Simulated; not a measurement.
# NdC2O2, a composed functional: a self-consistent calculation at fixed positions

Program: an electronic-structure code (development build), plane waves with its own PAW datasets. The system is an isolated atom, molecule or cluster in a periodic box.

## Input

Lengths are in Å, energies in eV and positions fractional. Keys for the starting density, mixing and convergence are left out.

```yaml
crystal:
  lattice:
    - [16.794528, 0.0, 0.0]
    - [0.0, 16.794528, 0.0]
    - [0.0, 0.0, 16.794528]
  atoms:
    - { symbol: Nd, position: [0.5, 0.5, 0.5] }
    - { symbol: C, position: [0.5, 0.5, 0.663510142] }
    - { symbol: O, position: [0.5, 0.5, 0.731984827] }
    - { symbol: C, position: [0.5, 0.5, 0.336489858] }
    - { symbol: O, position: [0.5, 0.5, 0.268015173] }
kpoints:
  mp_grid: { grid: [1, 1, 1], shift: [0.0, 0.0, 0.0] }
magnetization:
  spin_polarized: false
scf:
  occupations: { method: fermi_dirac }
hamiltonian:
  pseudopotentials: { kind: paw }
  xc: { exchange: r2scan, correlation: pbe }
basis:
  ecutwfc: 500
```

## Result

- Free energy: -8975.1997 eV per cell, -1795.0399 eV per atom (its zero depends on the PAW datasets)
- Energy extrapolated to zero smearing: -8974.8612 eV per cell
- Valence electrons: 34
- k-points at the start of the run: 1 (the crystal's symmetry wasn't imposed)
- Spin: not polarised

Electrons near each atom are the smooth valence density's integral over a sphere (radii in Å: Nd 1.40, C 1.06, O 0.95). The spheres may overlap, only waves up to 11 Å⁻¹ are summed, and the values aren't ionic charges.

| Atom | Electrons |
|---|---|
| Nd 1 | 11.62 |
| C 2 | 4.73 |
| O 3 | 6.03 |
| C 4 | 4.73 |
| O 5 | 6.03 |

Long-wave Fourier components of the smooth valence density, as its integral over the cell times exp(-iG·r), in electrons:

| h k l | d, Å | Re | Im |
|---|---|---|---|
| 0 0 1 | 16.794 | -18.6 | 0.00 |
| 0 1 0 | 16.794 | -33.4 | 0.00 |
| 1 0 0 | 16.794 | -33.4 | 0.00 |
| 0 1 1 | 11.876 | 18.2 | 0.00 |
| 0 1 -1 | 11.876 | 18.2 | 0.00 |
| 1 0 1 | 11.876 | 18.2 | 0.00 |
| 1 0 -1 | 11.876 | 18.2 | 0.00 |
| 1 1 0 | 11.876 | 32.7 | 0.00 |
| 1 -1 0 | 11.876 | 32.7 | 0.00 |
| 1 1 1 | 9.696 | -17.8 | 0.00 |
| 1 1 -1 | 9.696 | -17.8 | 0.00 |
| 1 -1 1 | 9.696 | -17.8 | 0.00 |
| 1 -1 -1 | 9.696 | -17.8 | 0.00 |
| 0 0 2 | 8.397 | -2.98 | 0.00 |

This state isn't known to be the ground state.
